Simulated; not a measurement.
# OBr3Li7, r2SCAN: a self-consistent calculation at fixed positions

Program: an electronic-structure code (development build), plane waves with its own PAW datasets. The cell is a crystal's, with a point defect. It was generated, and needn't be a real material.

## Input

Lengths are in Å, energies in eV and positions fractional. Keys for the starting density, mixing and convergence are left out.

```yaml
crystal:
  lattice:
    - [-0.031367, 3.901024, -0.000252]
    - [4.006973, -0.031367, 0.048127]
    - [1.858929, 1.935504, -10.883944]
  atoms:
    - { symbol: O, position: [0.0615, 0.084624, 0.82171] }
    - { symbol: Br, position: [0.282143, 0.347501, 0.374838] }
    - { symbol: Br, position: [0.707097, 0.648458, 0.614251] }
    - { symbol: Li, position: [0.543298, 0.058772, 0.803145] }
    - { symbol: Li, position: [0.1501, 0.5568, 0.813909] }
    - { symbol: Li, position: [0.375028, 0.981259, 0.174335] }
    - { symbol: Li, position: [0.899123, 0.423569, 0.194127] }
    - { symbol: Li, position: [0.969661, 0.996138, 0.002289] }
    - { symbol: Br, position: [0.503539, 0.493741, 0.005173] }
    - { symbol: Li, position: [0.158962, 0.227289, 0.635723] }
    - { symbol: Li, position: [0.832439, 0.842159, 0.368084] }
kpoints:
  mp_grid: { grid: [5, 5, 2], shift: [0.0, 0.0, 0.5] }
magnetization:
  spin_polarized: false
scf:
  occupations: { method: fermi_dirac }
  lower_state_search: "off"
hamiltonian:
  pseudopotentials: { kind: paw }
  xc: r2scan
basis:
  ecutwfc: 500
```

## Result

- Free energy: -10394.9579 eV per cell, -944.9962 eV per atom (its zero depends on the PAW datasets)
- Energy extrapolated to zero smearing: -10394.9578 eV per cell
- Valence electrons: 48
- k-points at the start of the run: 25
- Spin: not polarised

Electrons near each atom are the smooth valence density's integral over a sphere (radii in Å: O 0.95, Br 1.40, Li 1.40). The spheres may overlap, only waves up to 11 Å⁻¹ are summed, and the values aren't ionic charges.

| Atom | Electrons |
|---|---|
| O 1 | 5.70 |
| Br 2 | 6.16 |
| Br 3 | 6.17 |
| Li 4 | 3.24 |
| Li 5 | 3.10 |
| Li 6 | 2.73 |
| Li 7 | 2.69 |
| Li 8 | 2.93 |
| Br 9 | 6.18 |
| Li 10 | 2.83 |
| Li 11 | 2.61 |

Long-wave Fourier components of the smooth valence density, as its integral over the cell times exp(-iG·r), in electrons:

| h k l | d, Å | Re | Im |
|---|---|---|---|
| 0 0 1 | 10.905 | 2.99 | 4.82 |
| 0 0 2 | 5.453 | -2.64 | 3.71 |
| 0 1 0 | 3.957 | -0.56 | -3.88 |
| 0 1 1 | 3.923 | 2.98 | 2.00 |
| 1 0 0 | 3.840 | 2.79 | -2.72 |
| 1 0 1 | 3.840 | -0.10 | 2.00 |
| 0 0 3 | 3.635 | 1.32 | -1.64 |
| 0 1 -1 | 3.544 | 2.39 | -4.52 |
| 0 1 2 | 3.474 | -0.98 | 6.25 |
| 1 0 -1 | 3.437 | -0.33 | -4.28 |
| 1 0 2 | 3.437 | 0.96 | 6.29 |
| 0 1 -2 | 2.986 | -6.86 | -0.98 |
| 0 1 3 | 2.916 | -8.08 | -0.25 |
| 1 0 -2 | 2.908 | -7.89 | -0.84 |

This state isn't known to be the ground state.
